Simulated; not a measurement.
# Ba2H2Br2, PBE: a self-consistent calculation at fixed positions

Program: an electronic-structure code (development build), plane waves with its own PAW datasets. The cell is strained, with displaced atoms. It was generated, and needn't be a real material.

## Input

Lengths are in Å, energies in eV and positions fractional. Keys for the starting density, mixing and convergence are left out.

```yaml
crystal:
  lattice:
    - [4.688201, 0.090891, 0.128488]
    - [0.090891, 4.654048, 0.027551]
    - [0.209117, 0.04484, 7.370986]
  atoms:
    - { symbol: Ba, position: [0.972548, 0.547731, 0.217092] }
    - { symbol: Ba, position: [0.528266, 0.014524, 0.810568] }
    - { symbol: H, position: [0.978374, 0.037344, 0.961855] }
    - { symbol: H, position: [0.443186, 0.492291, 0.014087] }
    - { symbol: Br, position: [0.984357, 0.515927, 0.696402] }
    - { symbol: Br, position: [0.521048, 0.057071, 0.311481] }
kpoints:
  mp_grid: { grid: [4, 4, 3], shift: [0.0, 0.0, 0.0] }
magnetization:
  spin_polarized: false
scf:
  occupations: { method: fermi_dirac }
  lower_state_search: "off"
hamiltonian:
  pseudopotentials: { kind: paw }
  xc: pbe
basis:
  ecutwfc: 420
```

## Result

- Free energy: -17505.2872 eV per cell, -2917.5479 eV per atom (its zero depends on the PAW datasets)
- Energy extrapolated to zero smearing: -17505.2872 eV per cell
- Valence electrons: 36
- k-points at the start of the run: 26
- Spin: not polarised

Electrons near each atom are the smooth valence density's integral over a sphere (radii in Å: Ba 1.40, H 0.66, Br 1.40). The spheres may overlap, only waves up to 11 Å⁻¹ are summed, and the values aren't ionic charges.

| Atom | Electrons |
|---|---|
| Ba 1 | 7.32 |
| Ba 2 | 7.34 |
| H 3 | 0.63 |
| H 4 | 0.63 |
| Br 5 | 6.11 |
| Br 6 | 6.12 |

Long-wave Fourier components of the smooth valence density, as the integral over the cell of the density times exp(-iG·r), in electrons:

| h k l | d, Å | Re | Im |
|---|---|---|---|
| 0 0 1 | 7.362 | 2.42 | -0.09 |
| 1 0 0 | 4.680 | 0.08 | 3.05 |
| 0 1 0 | 4.651 | -0.07 | -0.29 |
| 1 0 1 | 4.053 | -0.54 | -1.44 |
| 0 1 1 | 3.951 | 0.91 | 2.37 |
| 0 1 -1 | 3.914 | 0.60 | -1.75 |
| 1 0 -1 | 3.854 | -0.70 | 1.17 |
| 0 0 2 | 3.681 | -11.8 | 1.89 |
| 1 1 0 | 3.364 | -13.0 | 3.55 |
| 1 -1 0 | 3.237 | -12.2 | -2.25 |
| 1 1 1 | 3.116 | 2.64 | 0.17 |
| 1 1 -1 | 3.007 | 0.73 | 0.15 |
| 1 -1 1 | 2.998 | -0.20 | 0.64 |
| 1 0 2 | 2.974 | -1.20 | -8.58 |

This state isn't known to be the ground state.
